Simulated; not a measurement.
# CuEuO2, PBE: a self-consistent calculation at fixed positions

Program: an electronic-structure code (development build), plane waves with its own PAW datasets. The cell is strained, with displaced atoms. It was generated, and needn't be a real material.

## Input

Lengths are in Å, energies in eV and positions fractional. Keys for the starting density, mixing and convergence are left out.

```yaml
crystal:
  lattice:
    - [1.887695, 3.221932, -0.06057]
    - [-1.795301, 3.168588, -0.093523]
    - [0.020856, -2.269627, 5.858264]
  atoms:
    - { symbol: Cu, position: [0.025116, 0.977338, 0.975467], spin: 1.0 }
    - { symbol: Eu, position: [0.493771, 0.523036, 0.49996], spin: -7.0 }
    - { symbol: O, position: [0.161108, 0.044011, 0.320577] }
    - { symbol: O, position: [0.890632, 0.89703, 0.69198] }
kpoints:
  mp_grid: { grid: [6, 6, 3], shift: [0.0, 0.0, 0.0] }
magnetization:
  spin_polarized: true
scf:
  occupations: { method: fermi_dirac }
hamiltonian:
  pseudopotentials: { kind: paw }
  xc: pbe
basis:
  ecutwfc: 420
```

## Result

- Free energy: -16529.0118 eV per cell, -4132.2529 eV per atom (its zero depends on the PAW datasets)
- Energy extrapolated to zero smearing: -16528.9416 eV per cell
- Valence electrons: 48
- k-points at the start of the run: 56
- Spin: collinear
- Total spin moment of the cell: about -6.0 μB

Electrons near each atom are the smooth valence density's integral over a sphere (radii in Å: Cu 1.40, Eu 1.40, O 0.95). The spheres may overlap, only waves up to 11 Å⁻¹ are summed, and the values aren't ionic charges. The spin moments are the program's own, from other spheres that don't overlap.

| Atom | Electrons | Spin moment, μB |
|---|---|---|
| Cu 1 | 19.21 | 0.11 |
| Eu 2 | 14.85 | -5.98 |
| O 3 | 5.67 | 0.09 |
| O 4 | 5.79 | 0.09 |

Long-wave Fourier components of the smooth valence density, as its integral over the cell times exp(-iG·r), in electrons:

| h k l | d, Å | Re | Im |
|---|---|---|---|
| 0 0 1 | 5.801 | -1.27 | 2.84 |
| 1 0 0 | 3.172 | 10.7 | -3.72 |
| 1 1 -1 | 3.167 | 11.9 | -0.98 |
| 0 1 0 | 3.077 | 12.8 | 5.02 |
| 1 0 -1 | 3.037 | 27.5 | -4.57 |
| 0 1 -1 | 3.000 | 24.5 | -1.42 |
| 1 1 0 | 2.950 | 26.1 | -1.16 |
| 0 0 2 | 2.901 | 17.0 | 4.86 |
| 1 1 -2 | 2.635 | 14.2 | -5.97 |
| 1 0 1 | 2.584 | 14.3 | 1.83 |
| 0 1 1 | 2.504 | 14.7 | 1.85 |
| 0 1 -2 | 2.383 | -1.65 | -2.92 |
| 1 0 -2 | 2.377 | -3.60 | -5.45 |
| 1 1 1 | 2.297 | -1.92 | 2.63 |

This state isn't known to be the ground state.
